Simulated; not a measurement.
# Ba2Gd2Cu2Se6, PBE: a self-consistent calculation at fixed positions

Program: an electronic-structure code (development build), plane waves with its own PAW datasets. The cell is strained, with displaced atoms. It was generated, and needn't be a real material.

## Input

Lengths are in Å, energies in eV and positions fractional. Keys for the starting density, mixing and convergence are left out.

```yaml
crystal:
  lattice:
    - [4.156171, 0.009194, 0.023692]
    - [2.06282, -6.910958, -0.038633]
    - [-0.060417, -0.077528, -10.539062]
  atoms:
    - { symbol: Ba, position: [0.727747, 0.524365, 0.753895] }
    - { symbol: Ba, position: [0.226325, 0.499248, 0.2516] }
    - { symbol: Gd, position: [0.971762, 0.001737, 0.99889] }
    - { symbol: Gd, position: [0.010146, 0.995722, 0.494553] }
    - { symbol: Cu, position: [0.46118, 0.073449, 0.753395] }
    - { symbol: Cu, position: [0.544906, 0.938089, 0.250837] }
    - { symbol: Se, position: [0.355807, 0.276093, 0.933465] }
    - { symbol: Se, position: [0.627987, 0.730728, 0.437737] }
    - { symbol: Se, position: [0.640953, 0.730489, 0.055706] }
    - { symbol: Se, position: [0.38078, 0.269157, 0.569442] }
    - { symbol: Se, position: [0.046027, 0.865463, 0.757439] }
    - { symbol: Se, position: [0.920706, 0.147789, 0.249672] }
kpoints:
  mp_grid: { grid: [5, 3, 2], shift: [0.5, 0.5, 0.0] }
magnetization:
  spin_polarized: false
scf:
  occupations: { method: fermi_dirac }
  lower_state_search: "off"
hamiltonian:
  pseudopotentials: { kind: paw }
  xc: pbe
basis:
  ecutwfc: 420
```

## Result

- Free energy: -76632.6478 eV per cell, -6386.0540 eV per atom (its zero depends on the PAW datasets)
- Energy extrapolated to zero smearing: -76631.7852 eV per cell
- Valence electrons: 190
- k-points at the start of the run: 16
- Spin: not polarised

Electrons near each atom are the smooth valence density's integral over a sphere (radii in Å: Ba 1.40, Gd 1.40, Cu 1.40, Se 1.40). The spheres may overlap, only waves up to 11 Å⁻¹ are summed, and the values aren't ionic charges.

| Atom | Electrons |
|---|---|
| Ba 1 | 7.38 |
| Ba 2 | 7.38 |
| Gd 3 | 15.89 |
| Gd 4 | 15.84 |
| Cu 5 | 18.68 |
| Cu 6 | 18.56 |
| Se 7 | 15.13 |
| Se 8 | 15.14 |
| Se 9 | 15.12 |
| Se 10 | 15.11 |
| Se 11 | 15.21 |
| Se 12 | 15.19 |

Long-wave Fourier components of the smooth valence density, as its integral over the cell times exp(-iG·r), in electrons:

| h k l | d, Å | Re | Im |
|---|---|---|---|
| 0 0 1 | 10.538 | 1.54 | 1.14 |
| 0 1 0 | 6.915 | 59.6 | -0.48 |
| 0 1 1 | 5.821 | 13.3 | -0.44 |
| 0 1 -1 | 5.743 | -13.2 | 0.30 |
| 0 0 2 | 5.269 | -7.40 | 4.36 |
| 0 1 2 | 4.221 | -15.6 | 5.14 |
| 0 1 -2 | 4.162 | -11.9 | 1.49 |
| 1 0 0 | 3.985 | -16.4 | 4.88 |
| 1 1 0 | 3.975 | -17.8 | 5.39 |
| 1 0 -1 | 3.746 | -20.5 | 4.24 |
| 1 1 -1 | 3.728 | 20.3 | 3.14 |
| 1 1 1 | 3.711 | -23.7 | 1.79 |
| 1 0 1 | 3.709 | 24.4 | 0.54 |
| 0 0 3 | 3.513 | -0.67 | 0.69 |

This state isn't known to be the ground state.
